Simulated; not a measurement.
# Cr4O6, r2SCAN: a self-consistent calculation at fixed positions

Program: an electronic-structure code (development build), plane waves with its own PAW datasets. The cell matches entry 1011067 of the Crystallography Open Database, at 1.000 times its volume per atom.

## Input

Lengths are in Å, energies in eV and positions fractional. Keys for the starting density, mixing and convergence are left out.

```yaml
crystal:
  lattice:
    - [5.35, 0.0, 0.0]
    - [3.06863, 4.38246, 0.0]
    - [3.06863, 1.59743, 4.08096]
  atoms:
    - { symbol: Cr, position: [0.1, 0.1, 0.1] }
    - { symbol: Cr, position: [0.4, 0.4, 0.4] }
    - { symbol: Cr, position: [0.9, 0.9, 0.9] }
    - { symbol: Cr, position: [0.6, 0.6, 0.6] }
    - { symbol: O, position: [0.7, 0.8, 0.25] }
    - { symbol: O, position: [0.25, 0.7, 0.8] }
    - { symbol: O, position: [0.8, 0.25, 0.7] }
    - { symbol: O, position: [0.3, 0.2, 0.75] }
    - { symbol: O, position: [0.75, 0.3, 0.2] }
    - { symbol: O, position: [0.2, 0.75, 0.3] }
kpoints:
  mp_grid: { grid: [5, 5, 5], shift: [0.0, 0.0, 0.0] }
magnetization:
  spin_polarized: false
scf:
  occupations: { method: fermi_dirac, width: 0.1366 }
  lower_state_search: "off"
hamiltonian:
  pseudopotentials: { kind: paw }
  xc: r2scan
basis:
  ecutwfc: 500
```

## Result

- Free energy: -16916.5437 eV per cell, -1691.6544 eV per atom (its zero depends on the PAW datasets)
- Energy extrapolated to zero smearing: -16916.3534 eV per cell
- Valence electrons: 92
- k-points at the start of the run: 19
- Spin: not polarised

Electrons near each atom are the smooth valence density's integral over a sphere (radii in Å: Cr 1.40, O 0.95). The spheres may overlap, only waves up to 11 Å⁻¹ are summed, and the values aren't ionic charges.

| Atom | Electrons |
|---|---|
| Cr 1 | 18.84 |
| Cr 2 | 18.84 |
| Cr 3 | 18.84 |
| Cr 4 | 18.84 |
| O 5 | 6.57 |
| O 6 | 6.57 |
| O 7 | 6.57 |
| O 8 | 6.57 |
| O 9 | 6.57 |
| O 10 | 6.57 |

Long-wave Fourier components of the smooth valence density, as its integral over the cell times exp(-iG·r), in electrons:

| h k l | d, Å | Re | Im |
|---|---|---|---|
| 0 1 1 | 3.620 | 21.8 | 0.00 |
| 1 0 1 | 3.620 | 21.8 | 0.00 |
| 1 1 0 | 3.620 | 21.8 | 0.00 |
| 1 2 1 | 2.659 | -35.1 | 0.00 |
| 1 1 2 | 2.659 | -35.1 | 0.00 |
| 2 1 1 | 2.659 | -35.1 | 0.00 |
| 1 0 -1 | 2.470 | 24.5 | 0.00 |
| 1 -1 0 | 2.470 | 24.5 | 0.00 |
| 0 1 -1 | 2.470 | 24.5 | 0.00 |
| 2 2 2 | 2.263 | -45.5 | 0.00 |
| 0 1 2 | 2.168 | -8.28 | 0.00 |
| 0 2 1 | 2.168 | 8.28 | 0.00 |
| 1 0 2 | 2.168 | 8.28 | 0.00 |
| 1 2 0 | 2.168 | -8.28 | 0.00 |

This state isn't known to be the ground state.
